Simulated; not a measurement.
# SnAuMg, r2SCANh: a self-consistent calculation at fixed positions

Program: an electronic-structure code (development build), plane waves with its own PAW datasets. The cell is strained, with displaced atoms. It was generated, and needn't be a real material.

## Input

Lengths are in Å, energies in eV and positions fractional. Keys for the starting density, mixing and convergence are left out.

```yaml
crystal:
  lattice:
    - [-0.013153, 3.161306, 3.18715]
    - [3.197035, -0.021108, 3.195105]
    - [3.200468, 3.172694, -0.024541]
  atoms:
    - { symbol: Sn, position: [0.986008, 0.988952, 0.004321] }
    - { symbol: Au, position: [0.257967, 0.261677, 0.287359] }
    - { symbol: Mg, position: [0.466269, 0.53546, 0.500634] }
kpoints:
  mp_grid: { grid: [3, 3, 3], shift: [0, 0, 0] }
magnetization:
  spin_polarized: false
scf:
  occupations: { method: gaussian, width: 0.2377 }
hamiltonian:
  pseudopotentials: { kind: paw }
  xc: r2scanh
basis:
  ecutwfc: 500
```

## Result

The hybrid ran on the mesh above. Its free energy and density were then corrected to a 5×5×5 mesh, by adding the change that an r2SCAN run showed between the two meshes.

- Free energy: -21128.4307 eV per cell, -7042.8102 eV per atom (its zero depends on the PAW datasets)
- Valence electrons: 43
- k-points at the start of the run: 14
- Spin: not polarised

Electrons near each atom are the smooth valence density's integral over a sphere (radii in Å: Sn 1.40, Au 1.40, Mg 1.40). The spheres may overlap, only waves up to 11 Å⁻¹ are summed, and the values aren't ionic charges.

| Atom | Electrons |
|---|---|
| Sn 1 | 12.34 |
| Au 2 | 18.11 |
| Mg 3 | 8.99 |

Long-wave Fourier components of the smooth valence density, as its integral over the cell times exp(-iG·r), in electrons:

| h k l | d, Å | Re | Im |
|---|---|---|---|
| 0 0 1 | 3.705 | -1.36 | -13.6 |
| 0 1 0 | 3.700 | 1.02 | -11.3 |
| 1 0 0 | 3.687 | 1.27 | -14.5 |
| 1 1 1 | 3.667 | 6.57 | 14.1 |
| 0 1 1 | 3.205 | 3.85 | 2.49 |
| 1 1 0 | 3.203 | 3.45 | 2.80 |
| 1 0 1 | 3.177 | 3.80 | 5.50 |
| 1 0 -1 | 2.272 | 20.5 | 3.59 |
| 0 1 -1 | 2.267 | 20.4 | 0.60 |
| 1 -1 0 | 2.260 | 20.1 | 2.91 |
| 1 2 1 | 2.260 | 19.6 | -3.77 |
| 1 1 2 | 2.253 | 19.1 | -4.19 |
| 2 1 1 | 2.244 | 19.6 | -0.80 |
| 1 1 -1 | 1.938 | -0.04 | -5.58 |

This state isn't known to be the ground state.
